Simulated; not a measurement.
# BiAgCs2Br6, PBE: a self-consistent calculation at fixed positions

Program: an electronic-structure code (development build), plane waves with its own PAW datasets. The cell is a slab in vacuum. It was generated, and needn't be a real material.

## Input

Lengths are in Å, energies in eV and positions fractional. Keys for the starting density, mixing and convergence are left out.

```yaml
crystal:
  lattice:
    - [7.990851, 0.0, 0.0]
    - [4.149892, 7.070765, 0.0]
    - [0.0, 0.0, 13.600874]
  atoms:
    - { symbol: Bi, position: [0.288451, 0.279532, 0.407139] }
    - { symbol: Ag, position: [0.631025, 0.607402, 0.174142] }
    - { symbol: Cs, position: [0.286662, 0.292025, 0.054309] }
    - { symbol: Cs, position: [0.958388, 0.95749, 0.299914] }
    - { symbol: Br, position: [0.793343, 0.291716, 0.063707] }
    - { symbol: Br, position: [0.794873, 0.801941, 0.057317] }
    - { symbol: Br, position: [0.464312, 0.95155, 0.288404] }
    - { symbol: Br, position: [0.466231, 0.442271, 0.288296] }
    - { symbol: Br, position: [0.288952, 0.785559, 0.058164] }
    - { symbol: Br, position: [0.960992, 0.451967, 0.292782] }
kpoints:
  mp_grid: { grid: [3, 3, 1], shift: [0.0, 0.5, 0.0] }
magnetization:
  spin_polarized: false
scf:
  occupations: { method: fermi_dirac }
  lower_state_search: "off"
hamiltonian:
  pseudopotentials: { kind: paw }
  xc: pbe
basis:
  ecutwfc: 420
```

## Result

- Free energy: -48035.7379 eV per cell, -4803.5738 eV per atom (its zero depends on the PAW datasets)
- Energy extrapolated to zero smearing: -48035.6650 eV per cell
- Valence electrons: 94
- k-points at the start of the run: 5
- Spin: not polarised

Electrons near each atom are the smooth valence density's integral over a sphere (radii in Å: Bi 1.40, Ag 1.40, Cs 1.40, Br 1.40). The spheres may overlap, only waves up to 11 Å⁻¹ are summed, and the values aren't ionic charges.

| Atom | Electrons |
|---|---|
| Bi 1 | 12.64 |
| Ag 2 | 17.85 |
| Cs 3 | 6.67 |
| Cs 4 | 6.66 |
| Br 5 | 6.00 |
| Br 6 | 5.96 |
| Br 7 | 5.99 |
| Br 8 | 6.00 |
| Br 9 | 5.97 |
| Br 10 | 6.02 |

Long-wave Fourier components of the smooth valence density, as its integral over the cell times exp(-iG·r), in electrons:

| h k l | d, Å | Re | Im |
|---|---|---|---|
| 0 0 1 | 13.601 | 16.1 | -62.2 |
| 0 1 0 | 7.071 | -14.9 | -2.87 |
| 1 1 0 | 7.022 | -10.1 | -10.5 |
| 1 0 0 | 6.892 | -13.8 | 0.06 |
| 0 0 2 | 6.800 | -7.64 | -6.41 |
| 0 1 1 | 6.274 | -2.72 | 26.6 |
| 0 1 -1 | 6.274 | -6.67 | 2.20 |
| 1 1 1 | 6.239 | -2.35 | -7.02 |
| 1 1 -1 | 6.239 | 20.7 | -15.8 |
| 1 0 1 | 6.147 | 1.62 | 25.7 |
| 1 0 -1 | 6.147 | -8.15 | 3.37 |
| 0 1 2 | 4.901 | 23.8 | -1.02 |
| 0 1 -2 | 4.901 | -11.9 | -19.0 |
| 1 1 2 | 4.885 | -22.8 | 1.36 |

This state isn't known to be the ground state.
